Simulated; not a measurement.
# RuZr, a composed functional: a self-consistent calculation at fixed positions

Program: an electronic-structure code (development build), plane waves with its own PAW datasets. The cell is a known structure type with other elements put in, at an estimated volume. It was generated, and needn't be a real material.

## Input

Lengths are in Å, energies in eV and positions fractional. Keys for the starting density, mixing and convergence are left out.

```yaml
crystal:
  lattice:
    - [3.19196, 0.0, 0.0]
    - [0.0, 3.19196, 0.0]
    - [0.0, 0.0, 3.19196]
  atoms:
    - { symbol: Ru, position: [0.5, 0.5, 0.5] }
    - { symbol: Zr, position: [0.0, 0.0, 0.0] }
kpoints:
  mp_grid: { grid: [6, 6, 6], shift: [0.0, 0.0, 0.0] }
magnetization:
  spin_polarized: false
scf:
  occupations: { method: gaussian, width: 0.0251 }
  lower_state_search: "off"
hamiltonian:
  pseudopotentials: { kind: paw }
  xc: { exchange: slater, correlation: lyp }
basis:
  ecutwfc: 420
```

## Result

- Free energy: -9739.2412 eV per cell, -4869.6206 eV per atom (its zero depends on the PAW datasets)
- Energy extrapolated to zero smearing: -9739.2408 eV per cell
- Valence electrons: 28
- k-points at the start of the run: 20
- Spin: not polarised

Electrons near each atom are the smooth valence density's integral over a sphere (radii in Å: Ru 1.40, Zr 1.40). The spheres may overlap, only waves up to 11 Å⁻¹ are summed, and the values aren't ionic charges.

| Atom | Electrons |
|---|---|
| Ru 1 | 15.35 |
| Zr 2 | 10.37 |

Long-wave Fourier components of the smooth valence density, as its integral over the cell times exp(-iG·r), in electrons:

| h k l | d, Å | Re | Im |
|---|---|---|---|
| 0 0 1 | 3.192 | -3.84 | 0.00 |
| 0 1 0 | 3.192 | -3.84 | 0.00 |
| 1 0 0 | 3.192 | -3.84 | 0.00 |
| 0 1 1 | 2.257 | 10.8 | 0.00 |
| 0 1 -1 | 2.257 | 10.8 | 0.00 |
| 1 0 1 | 2.257 | 10.8 | 0.00 |
| 1 0 -1 | 2.257 | 10.8 | 0.00 |
| 1 1 0 | 2.257 | 10.8 | 0.00 |
| 1 -1 0 | 2.257 | 10.8 | 0.00 |
| 1 1 1 | 1.843 | -2.27 | 0.00 |
| 1 1 -1 | 1.843 | -2.27 | 0.00 |
| 1 -1 1 | 1.843 | -2.27 | 0.00 |
| 1 -1 -1 | 1.843 | -2.27 | 0.00 |
| 0 0 2 | 1.596 | 5.32 | 0.00 |

This state isn't known to be the ground state.
